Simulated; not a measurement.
# Cs2Cr2O6, r2SCAN: a self-consistent calculation at fixed positions

Program: an electronic-structure code (development build), plane waves with its own PAW datasets. The cell is a known structure type with other elements put in, at an estimated volume. It was generated, and needn't be a real material.

## Input

Lengths are in Å, energies in eV and positions fractional. Keys for the starting density, mixing and convergence are left out.

```yaml
crystal:
  lattice:
    - [-3.94450613, -2.8749654, 2.89620071]
    - [-3.94450613, 2.8749654, -2.89620071]
    - [0.0, 2.8749654, 2.89620071]
  atoms:
    - { symbol: Cs, position: [0.01368, 0.98632, 0.02736] }
    - { symbol: Cs, position: [0.51368, 0.48632, 0.02736] }
    - { symbol: Cr, position: [0.00285, 0.49715, 0.5057] }
    - { symbol: Cr, position: [0.50285, 0.99715, 0.5057] }
    - { symbol: O, position: [0.27435, 0.72565, 0.5487] }
    - { symbol: O, position: [0.77435, 0.22565, 0.5487] }
    - { symbol: O, position: [0.27905, 0.22095, 0.5403] }
    - { symbol: O, position: [0.77905, 0.72095, 0.5403] }
    - { symbol: O, position: [0.02015, 0.47985, 0.0581] }
    - { symbol: O, position: [0.52015, 0.97985, 0.0581] }
kpoints:
  mp_grid: { grid: [3, 3, 5], shift: [0.5, 0.5, 0.5] }
magnetization:
  spin_polarized: true
scf:
  occupations: { method: fermi_dirac, width: 0.0539 }
hamiltonian:
  pseudopotentials: { kind: paw }
  xc: r2scan
total_charge: -1
basis:
  ecutwfc: 500
```

## Result

- Free energy: -21538.8343 eV per cell, -2153.8834 eV per atom (its zero depends on the PAW datasets)
- Energy extrapolated to zero smearing: -21538.8034 eV per cell
- Valence electrons: 83
- k-points at the start of the run: 16
- Spin: collinear
- Total spin moment of the cell: about 3.0 μB

Electrons near each atom are the smooth valence density's integral over a sphere (radii in Å: Cs 1.40, Cr 1.40, O 0.95). The spheres may overlap, only waves up to 11 Å⁻¹ are summed, and the values aren't ionic charges. The spin moments are the program's own, from other spheres that don't overlap.

| Atom | Electrons | Spin moment, μB |
|---|---|---|
| Cs 1 | 6.88 | -0.04 |
| Cs 2 | 6.88 | -0.04 |
| Cr 3 | 14.12 | 1.58 |
| Cr 4 | 14.12 | 1.58 |
| O 5 | 5.67 | -0.14 |
| O 6 | 5.67 | -0.14 |
| O 7 | 5.67 | -0.12 |
| O 8 | 5.67 | -0.12 |
| O 9 | 5.67 | -0.12 |
| O 10 | 5.67 | -0.12 |

Long-wave Fourier components of the smooth valence density, as its integral over the cell times exp(-iG·r), in electrons:

| h k l | d, Å | Re | Im |
|---|---|---|---|
| 0 0 1 | 4.081 | -22.2 | 1.04 |
| 1 -1 0 | 4.081 | -22.2 | 1.04 |
| 1 1 0 | 3.945 | -22.0 | 0.00 |
| 1 -1 1 | 2.896 | 16.0 | 2.17 |
| 1 -1 -1 | 2.875 | 14.7 | 0.00 |
| 0 2 0 | 2.836 | 14.9 | -2.10 |
| 1 1 1 | 2.836 | 14.9 | 2.10 |
| 1 1 -1 | 2.836 | 14.9 | -2.10 |
| 2 0 0 | 2.836 | 14.9 | 2.10 |
| 0 2 -1 | 2.334 | 5.30 | 12.7 |
| 2 0 1 | 2.334 | 5.30 | -12.7 |
| 0 2 1 | 2.323 | 9.35 | 0.00 |
| 2 0 -1 | 2.323 | 9.35 | 0.00 |
| 0 0 2 | 2.040 | 29.8 | -12.2 |

This state isn't known to be the ground state.
